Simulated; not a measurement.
# ScSi3, PBE: a self-consistent calculation at fixed positions

Program: an electronic-structure code (development build), plane waves with its own PAW datasets. The cell is a known structure type with other elements put in, then strained and with its atoms displaced. It was generated, and needn't be a real material.

## Input

Lengths are in Å, energies in eV and positions fractional. Keys for the starting density, mixing and convergence are left out.

```yaml
crystal:
  lattice:
    - [3.971226, -0.008853, -0.007084]
    - [-0.008853, 3.987566, -0.005997]
    - [-0.007084, -0.005997, 3.984474]
  atoms:
    - { symbol: Sc, position: [0.998263, 0.048624, 0.949838] }
    - { symbol: Si, position: [0.98181, 0.564144, 0.43709] }
    - { symbol: Si, position: [0.465126, 0.954691, 0.480523] }
    - { symbol: Si, position: [0.511841, 0.61074, 0.952168] }
kpoints:
  mp_grid: { grid: [5, 5, 5], shift: [0.0, 0.0, 0.5] }
magnetization:
  spin_polarized: false
scf:
  occupations: { method: fermi_dirac, width: 0.1267 }
  lower_state_search: "off"
hamiltonian:
  pseudopotentials: { kind: paw }
  xc: pbe
basis:
  ecutwfc: 420
```

## Result

- Free energy: -4043.6444 eV per cell, -1010.9111 eV per atom (its zero depends on the PAW datasets)
- Energy extrapolated to zero smearing: -4043.5998 eV per cell
- Valence electrons: 23
- k-points at the start of the run: 63
- Spin: not polarised

Electrons near each atom are the smooth valence density's integral over a sphere (radii in Å: Sc 1.40, Si 1.40). The spheres may overlap, only waves up to 11 Å⁻¹ are summed, and the values aren't ionic charges.

| Atom | Electrons |
|---|---|
| Sc 1 | 9.84 |
| Si 2 | 3.40 |
| Si 3 | 3.58 |
| Si 4 | 3.53 |

Long-wave Fourier components of the smooth valence density, as its integral over the cell times exp(-iG·r), in electrons:

| h k l | d, Å | Re | Im |
|---|---|---|---|
| 0 1 0 | 3.987 | 6.05 | 0.23 |
| 0 0 1 | 3.984 | 5.56 | 2.03 |
| 1 0 0 | 3.971 | 5.86 | 0.01 |
| 0 1 -1 | 2.823 | 4.16 | -3.52 |
| 1 -1 0 | 2.820 | 4.76 | 2.00 |
| 1 0 -1 | 2.818 | 4.91 | -1.12 |
| 0 1 1 | 2.814 | 5.23 | 0.08 |
| 1 0 1 | 2.808 | 4.86 | 1.58 |
| 1 1 0 | 2.808 | 4.74 | -2.53 |
| 1 -1 -1 | 2.302 | 5.75 | 0.08 |
| 1 -1 1 | 2.301 | 4.56 | 3.34 |
| 1 1 -1 | 2.300 | 4.57 | -3.08 |
| 1 1 1 | 2.290 | 5.58 | 0.18 |
| 0 2 0 | 1.994 | 3.21 | -2.23 |

This state isn't known to be the ground state.
